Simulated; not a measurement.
# Na2H8Nd, PBE: a self-consistent calculation at fixed positions

Program: an electronic-structure code (development build), plane waves with its own PAW datasets. The cell is a crystal's, with a point defect. It was generated, and needn't be a real material.

## Input

Lengths are in Å, energies in eV and positions fractional. Keys for the starting density, mixing and convergence are left out.

```yaml
crystal:
  lattice:
    - [0.011397, 4.853575, -0.038025]
    - [4.725422, -2.415667, 0.022585]
    - [-0.163789, 2.490269, -8.07005]
  atoms:
    - { symbol: Na, position: [0.923587, 0.750768, 0.746107] }
    - { symbol: Na, position: [0.071136, 0.254105, 0.250778] }
    - { symbol: H, position: [0.973348, 0.459357, 0.802036] }
    - { symbol: H, position: [0.322265, 0.048676, 0.699793] }
    - { symbol: H, position: [0.030844, 0.550457, 0.18986] }
    - { symbol: H, position: [0.673362, 0.951596, 0.302352] }
    - { symbol: H, position: [0.750154, 0.64315, 0.577216] }
    - { symbol: H, position: [0.674665, 0.849327, 0.922567] }
    - { symbol: H, position: [0.246621, 0.346733, 0.4273] }
    - { symbol: H, position: [0.319085, 0.1419, 0.069581] }
    - { symbol: Nd, position: [0.826361, 0.676666, 0.384652] }
kpoints:
  mp_grid: { grid: [4, 4, 3], shift: [0.0, 0.0, 0.0] }
magnetization:
  spin_polarized: false
scf:
  occupations: { method: fermi_dirac }
  lower_state_search: "off"
hamiltonian:
  pseudopotentials: { kind: paw }
  xc: pbe
total_charge: 1
basis:
  ecutwfc: 420
```

## Result

- Free energy: -10417.0547 eV per cell, -947.0050 eV per atom (its zero depends on the PAW datasets)
- Energy extrapolated to zero smearing: -10416.7295 eV per cell
- Valence electrons: 39
- k-points at the start of the run: 26
- Spin: not polarised

Electrons near each atom are the smooth valence density's integral over a sphere (radii in Å: Na 1.40, H 0.66, Nd 1.40). The spheres may overlap, only waves up to 11 Å⁻¹ are summed, and the values aren't ionic charges.

| Atom | Electrons |
|---|---|
| Na 1 | 8.61 |
| Na 2 | 8.68 |
| H 3 | 0.46 |
| H 4 | 0.48 |
| H 5 | 0.70 |
| H 6 | 0.63 |
| H 7 | 0.87 |
| H 8 | 0.46 |
| H 9 | 0.59 |
| H 10 | 0.48 |
| Nd 11 | 11.72 |

Long-wave Fourier components of the smooth valence density, as its integral over the cell times exp(-iG·r), in electrons:

| h k l | d, Å | Re | Im |
|---|---|---|---|
| 0 0 1 | 8.050 | -9.22 | -7.99 |
| 0 1 0 | 4.730 | -4.52 | 8.71 |
| 1 -1 1 | 4.188 | 4.68 | 2.47 |
| 1 0 1 | 4.183 | -4.69 | -9.01 |
| 1 0 0 | 4.174 | 17.5 | 8.09 |
| 1 -1 0 | 4.138 | 11.8 | -6.85 |
| 0 1 -1 | 4.118 | 13.5 | -8.74 |
| 0 1 1 | 4.040 | -6.09 | -3.18 |
| 0 0 2 | 4.025 | -14.3 | 8.26 |
| 1 -1 2 | 3.400 | -0.34 | 3.37 |
| 1 0 2 | 3.375 | -20.0 | 3.37 |
| 1 0 -1 | 3.362 | -0.49 | -2.63 |
| 1 -1 -1 | 3.321 | -14.2 | 6.73 |
| 0 1 -2 | 3.099 | 5.08 | 3.30 |

This state isn't known to be the ground state.
